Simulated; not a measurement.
# CdN2Br2, a composed functional: a self-consistent calculation at fixed positions

Program: an electronic-structure code (development build), plane waves with its own PAW datasets. The cell is a known structure type with other elements put in, then strained and with its atoms displaced. It was generated, and needn't be a real material.

## Input

Lengths are in Å, energies in eV and positions fractional. Keys for the starting density, mixing and convergence are left out.

```yaml
crystal:
  lattice:
    - [4.306745, 4.386263, 0.103538]
    - [4.322934, -4.402235, 0.05814]
    - [-0.078275, -0.021685, -4.178998]
  atoms:
    - { symbol: Cd, position: [0.997493, 0.996226, 0.972249] }
    - { symbol: "N", position: [0.238732, 0.731614, 0.951316] }
    - { symbol: "N", position: [0.771701, 0.211801, 0.011833] }
    - { symbol: Br, position: [0.234288, 0.256265, 0.512327] }
    - { symbol: Br, position: [0.778184, 0.744405, 0.490153] }
kpoints:
  mp_grid: { grid: [3, 3, 4], shift: [0.0, 0.5, 0.5] }
magnetization:
  spin_polarized: false
scf:
  occupations: { method: fermi_dirac }
  lower_state_search: "off"
hamiltonian:
  pseudopotentials: { kind: paw }
  xc: { exchange: { slater: 0.42, rpbe: 0.58 }, correlation: lda }
basis:
  ecutwfc: 420
```

## Result

- Free energy: -14535.9378 eV per cell, -2907.1876 eV per atom (its zero depends on the PAW datasets)
- Energy extrapolated to zero smearing: -14535.6877 eV per cell
- Valence electrons: 44
- k-points at the start of the run: 18
- Spin: not polarised

Electrons near each atom are the smooth valence density's integral over a sphere (radii in Å: Cd 1.40, N 1.02, Br 1.40). The spheres may overlap, only waves up to 11 Å⁻¹ are summed, and the values aren't ionic charges.

| Atom | Electrons |
|---|---|
| Cd 1 | 18.87 |
| N 2 | 4.15 |
| N 3 | 4.29 |
| Br 4 | 5.84 |
| Br 5 | 5.86 |

Long-wave Fourier components of the smooth valence density, as its integral over the cell times exp(-iG·r), in electrons:

| h k l | d, Å | Re | Im |
|---|---|---|---|
| 0 1 0 | 6.168 | 17.8 | 0.48 |
| 1 0 0 | 6.144 | 20.2 | 0.20 |
| 1 -1 0 | 4.394 | 17.3 | 1.21 |
| 1 1 0 | 4.312 | 15.1 | 2.19 |
| 0 0 1 | 4.177 | 14.6 | 3.73 |
| 1 0 -1 | 3.510 | 12.3 | -2.13 |
| 0 1 -1 | 3.490 | 16.0 | -2.12 |
| 0 1 1 | 3.428 | 14.0 | 2.53 |
| 1 0 1 | 3.401 | 15.7 | 2.93 |
| 0 2 0 | 3.084 | 1.70 | -1.58 |
| 2 0 0 | 3.072 | 1.67 | 1.29 |
| 1 1 -1 | 3.058 | 25.7 | -1.81 |
| 1 -1 -1 | 3.043 | 1.63 | -0.25 |
| 1 -1 1 | 3.012 | 1.66 | 3.07 |

This state isn't known to be the ground state.
